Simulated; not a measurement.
# Sb2Lu2F4O4, a composed functional: a self-consistent calculation at fixed positions

Program: an electronic-structure code (development build), plane waves with its own PAW datasets. The cell is a known structure type with other elements put in, then strained and with its atoms displaced. It was generated, and needn't be a real material.

## Input

Lengths are in Å, energies in eV and positions fractional. Keys for the starting density, mixing and convergence are left out.

```yaml
crystal:
  lattice:
    - [-0.002464, 5.26193, -0.018129]
    - [6.301933, -2.633924, -0.002426]
    - [1.407614, 0.018856, -5.613898]
  atoms:
    - { symbol: Sb, position: [0.183646, 0.002313, 0.741005] }
    - { symbol: Sb, position: [0.815774, 0.004795, 0.238067] }
    - { symbol: Lu, position: [0.508765, 0.50412, 0.993444] }
    - { symbol: Lu, position: [0.003763, 0.503149, 0.509418] }
    - { symbol: F, position: [0.74539, 0.392961, 0.823876] }
    - { symbol: F, position: [0.345922, 0.61332, 0.706778] }
    - { symbol: F, position: [0.264522, 0.611092, 0.177121] }
    - { symbol: F, position: [0.648169, 0.390042, 0.315652] }
    - { symbol: O, position: [0.18771, 0.196035, 0.035543] }
    - { symbol: O, position: [0.983014, 0.799168, 0.461038] }
    - { symbol: O, position: [0.819065, 0.808293, 0.964006] }
    - { symbol: O, position: [0.004581, 0.189877, 0.541331] }
kpoints:
  mp_grid: { grid: [4, 3, 3], shift: [0.0, 0.5, 0.0] }
magnetization:
  spin_polarized: false
scf:
  occupations: { method: fermi_dirac }
  lower_state_search: "off"
hamiltonian:
  pseudopotentials: { kind: paw }
  xc:
    exchange: { pbe: { weight: 1.0, kappa: 0.872, mu: 0.2655 } }
    correlation: pbesol
basis:
  ecutwfc: 420
```

## Result

- Free energy: -48251.1384 eV per cell, -4020.9282 eV per atom (its zero depends on the PAW datasets)
- Energy extrapolated to zero smearing: -48251.1384 eV per cell
- Valence electrons: 132
- k-points at the start of the run: 19
- Spin: not polarised

Electrons near each atom are the smooth valence density's integral over a sphere (radii in Å: Sb 1.40, Lu 1.40, F 0.96, O 0.95). The spheres may overlap, only waves up to 11 Å⁻¹ are summed, and the values aren't ionic charges.

| Atom | Electrons |
|---|---|
| Sb 1 | 13.00 |
| Sb 2 | 12.94 |
| Lu 3 | 23.57 |
| Lu 4 | 23.37 |
| F 5 | 6.81 |
| F 6 | 6.81 |
| F 7 | 6.78 |
| F 8 | 6.77 |
| O 9 | 5.72 |
| O 10 | 5.72 |
| O 11 | 5.73 |
| O 12 | 5.72 |

Long-wave Fourier components of the smooth valence density, as its integral over the cell times exp(-iG·r), in electrons:

| h k l | d, Å | Re | Im |
|---|---|---|---|
| 0 1 0 | 6.109 | -31.8 | 0.77 |
| 0 0 1 | 5.611 | 1.80 | 2.55 |
| 1 -1 0 | 4.837 | 15.9 | -0.28 |
| 1 0 0 | 4.828 | 16.3 | 0.87 |
| 0 1 1 | 4.753 | -1.32 | -1.63 |
| 1 0 1 | 3.862 | -27.2 | 2.57 |
| 1 -1 -1 | 3.840 | 27.8 | 1.75 |
| 0 1 -1 | 3.705 | -0.40 | 2.39 |
| 1 -1 1 | 3.510 | 53.6 | 0.97 |
| 1 0 -1 | 3.486 | -55.1 | 0.75 |
| 1 -2 0 | 3.225 | 21.8 | 1.16 |
| 1 1 0 | 3.216 | 21.8 | -0.65 |
| 1 1 1 | 3.064 | 47.6 | -1.63 |
| 1 -2 -1 | 3.058 | -45.2 | -1.53 |

This state isn't known to be the ground state.
